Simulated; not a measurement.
# Zr4Rh12, PBE: a self-consistent calculation at fixed positions

Program: an electronic-structure code (development build), plane waves with its own PAW datasets. The cell is a known structure type with other elements put in, then strained and with its atoms displaced. It was generated, and needn't be a real material.

## Input

Lengths are in Å, energies in eV and positions fractional. Keys for the starting density, mixing and convergence are left out.

```yaml
crystal:
  lattice:
    - [2.897715, 4.869217, 0.065629]
    - [-2.734629, 4.775059, -0.035129]
    - [0.165805, 0.028977, 9.410721]
  atoms:
    - { symbol: Zr, position: [0.988384, 0.010134, 0.003614] }
    - { symbol: Zr, position: [0.015826, 0.011691, 0.506227] }
    - { symbol: Zr, position: [0.335454, 0.339276, 0.246621] }
    - { symbol: Zr, position: [0.699951, 0.665373, 0.758455] }
    - { symbol: Rh, position: [0.83022, 0.846317, 0.249427] }
    - { symbol: Rh, position: [0.148712, 0.683407, 0.745967] }
    - { symbol: Rh, position: [0.325467, 0.828934, 0.257276] }
    - { symbol: Rh, position: [0.188728, 0.153652, 0.755758] }
    - { symbol: Rh, position: [0.835185, 0.357827, 0.258705] }
    - { symbol: Rh, position: [0.655239, 0.174489, 0.755927] }
    - { symbol: Rh, position: [0.494258, 0.481797, 0.004947] }
    - { symbol: Rh, position: [0.480074, 0.999218, 0.512237] }
    - { symbol: Rh, position: [0.008507, 0.506301, 0.005729] }
    - { symbol: Rh, position: [0.515199, 0.487124, 0.499659] }
    - { symbol: Rh, position: [0.495051, 0.023922, 0.014049] }
    - { symbol: Rh, position: [0.008955, 0.485086, 0.504178] }
kpoints:
  mp_grid: { grid: [4, 4, 2], shift: [0.0, 0.5, 0.5] }
magnetization:
  spin_polarized: false
scf:
  occupations: { method: fermi_dirac }
  lower_state_search: "off"
hamiltonian:
  pseudopotentials: { kind: paw }
  xc: pbe
basis:
  ecutwfc: 420
```

## Result

- Free energy: -93579.4019 eV per cell, -5848.7126 eV per atom (its zero depends on the PAW datasets)
- Energy extrapolated to zero smearing: -93579.1151 eV per cell
- Valence electrons: 252
- k-points at the start of the run: 16
- Spin: not polarised

Electrons near each atom are the smooth valence density's integral over a sphere (radii in Å: Zr 1.40, Rh 1.40). The spheres may overlap, only waves up to 11 Å⁻¹ are summed, and the values aren't ionic charges.

| Atom | Electrons |
|---|---|
| Zr 1 | 10.17 |
| Zr 2 | 10.25 |
| Zr 3 | 10.24 |
| Zr 4 | 10.16 |
| Rh 5 | 16.29 |
| Rh 6 | 16.33 |
| Rh 7 | 16.31 |
| Rh 8 | 16.34 |
| Rh 9 | 16.30 |
| Rh 10 | 16.32 |
| Rh 11 | 16.36 |
| Rh 12 | 16.31 |
| Rh 13 | 16.34 |
| Rh 14 | 16.28 |
| Rh 15 | 16.39 |
| Rh 16 | 16.35 |

Long-wave Fourier components of the smooth valence density, as its integral over the cell times exp(-iG·r), in electrons:

| h k l | d, Å | Re | Im |
|---|---|---|---|
| 0 0 1 | 9.406 | 0.01 | -0.70 |
| 1 0 0 | 4.932 | -4.27 | -3.15 |
| 1 1 0 | 4.820 | -7.72 | 2.97 |
| 0 1 0 | 4.791 | -5.00 | -4.87 |
| 0 0 2 | 4.703 | -0.21 | -3.65 |
| 1 0 1 | 4.430 | 8.01 | 2.09 |
| 0 1 -1 | 4.317 | -8.53 | -5.00 |
| 1 0 -1 | 4.309 | -9.44 | 0.83 |
| 1 1 1 | 4.299 | -11.1 | 7.30 |
| 1 1 -1 | 4.280 | 8.74 | 11.9 |
| 0 1 1 | 4.222 | 9.25 | 1.98 |
| 1 0 2 | 3.462 | -17.3 | -0.72 |
| 0 1 -2 | 3.403 | -16.4 | -5.21 |
| 1 1 2 | 3.375 | -9.15 | 3.56 |

This state isn't known to be the ground state.
